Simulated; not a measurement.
# GeBaAg2Se3S, PBE: a self-consistent calculation at fixed positions

Program: an electronic-structure code (development build), plane waves with its own PAW datasets. The cell is a crystal's, with a point defect. It was generated, and needn't be a real material.

## Input

Lengths are in Å, energies in eV and positions fractional. Keys for the starting density, mixing and convergence are left out.

```yaml
crystal:
  lattice:
    - [-3.492589, 3.601851, 4.079101]
    - [3.449316, -3.643973, 4.079163]
    - [3.529827, 3.68016, -4.11617]
  atoms:
    - { symbol: Ge, position: [0.504613, 0.475905, 0.991121] }
    - { symbol: Ba, position: [0.004076, 0.989404, 0.009254] }
    - { symbol: Ag, position: [0.680954, 0.194705, 0.473602] }
    - { symbol: Ag, position: [0.311584, 0.793186, 0.535115] }
    - { symbol: Se, position: [0.890871, 0.886872, 0.421352] }
    - { symbol: S, position: [0.471266, 0.467675, 0.663269] }
    - { symbol: Se, position: [0.116377, 0.57691, 0.004492] }
    - { symbol: Se, position: [0.501526, 0.123357, 0.959409] }
kpoints:
  mp_grid: { grid: [4, 4, 4], shift: [0.0, 0.5, 0.5] }
magnetization:
  spin_polarized: false
scf:
  occupations: { method: fermi_dirac }
  lower_state_search: "off"
hamiltonian:
  pseudopotentials: { kind: paw }
  xc: pbe
total_charge: 1
basis:
  ecutwfc: 420
```

## Result

- Free energy: -42747.2171 eV per cell, -5343.4021 eV per atom (its zero depends on the PAW datasets)
- Energy extrapolated to zero smearing: -42747.1654 eV per cell
- Valence electrons: 115
- k-points at the start of the run: 32
- Spin: not polarised

Electrons near each atom are the smooth valence density's integral over a sphere (radii in Å: Ge 1.40, Ba 1.40, Ag 1.40, Se 1.40, S 1.32). The spheres may overlap, only waves up to 11 Å⁻¹ are summed, and the values aren't ionic charges.

| Atom | Electrons |
|---|---|
| Ge 1 | 13.23 |
| Ba 2 | 7.31 |
| Ag 3 | 17.85 |
| Ag 4 | 18.06 |
| Se 5 | 14.89 |
| S 6 | 5.43 |
| Se 7 | 14.87 |
| Se 8 | 15.31 |

Long-wave Fourier components of the smooth valence density, as its integral over the cell times exp(-iG·r), in electrons:

| h k l | d, Å | Re | Im |
|---|---|---|---|
| 0 1 -1 | 5.460 | -26.7 | -4.94 |
| 1 0 0 | 5.405 | -15.8 | -1.32 |
| 1 0 -1 | 5.331 | -13.1 | -2.12 |
| 0 1 0 | 5.276 | 8.41 | 3.92 |
| 0 0 1 | 5.064 | -0.84 | 1.59 |
| 1 -1 0 | 5.013 | -19.1 | -8.83 |
| 1 1 -1 | 4.079 | -29.2 | 7.97 |
| 1 -1 1 | 3.641 | 11.6 | -12.7 |
| 1 -1 -1 | 3.489 | 7.96 | -2.32 |
| 1 1 -2 | 3.200 | 38.8 | 31.2 |
| 2 0 -1 | 3.165 | 39.3 | -25.2 |
| 0 2 -1 | 3.163 | 33.8 | -26.2 |
| 1 1 0 | 3.154 | 25.8 | 33.1 |
| 0 1 -2 | 3.027 | -2.82 | -11.1 |

This state isn't known to be the ground state.
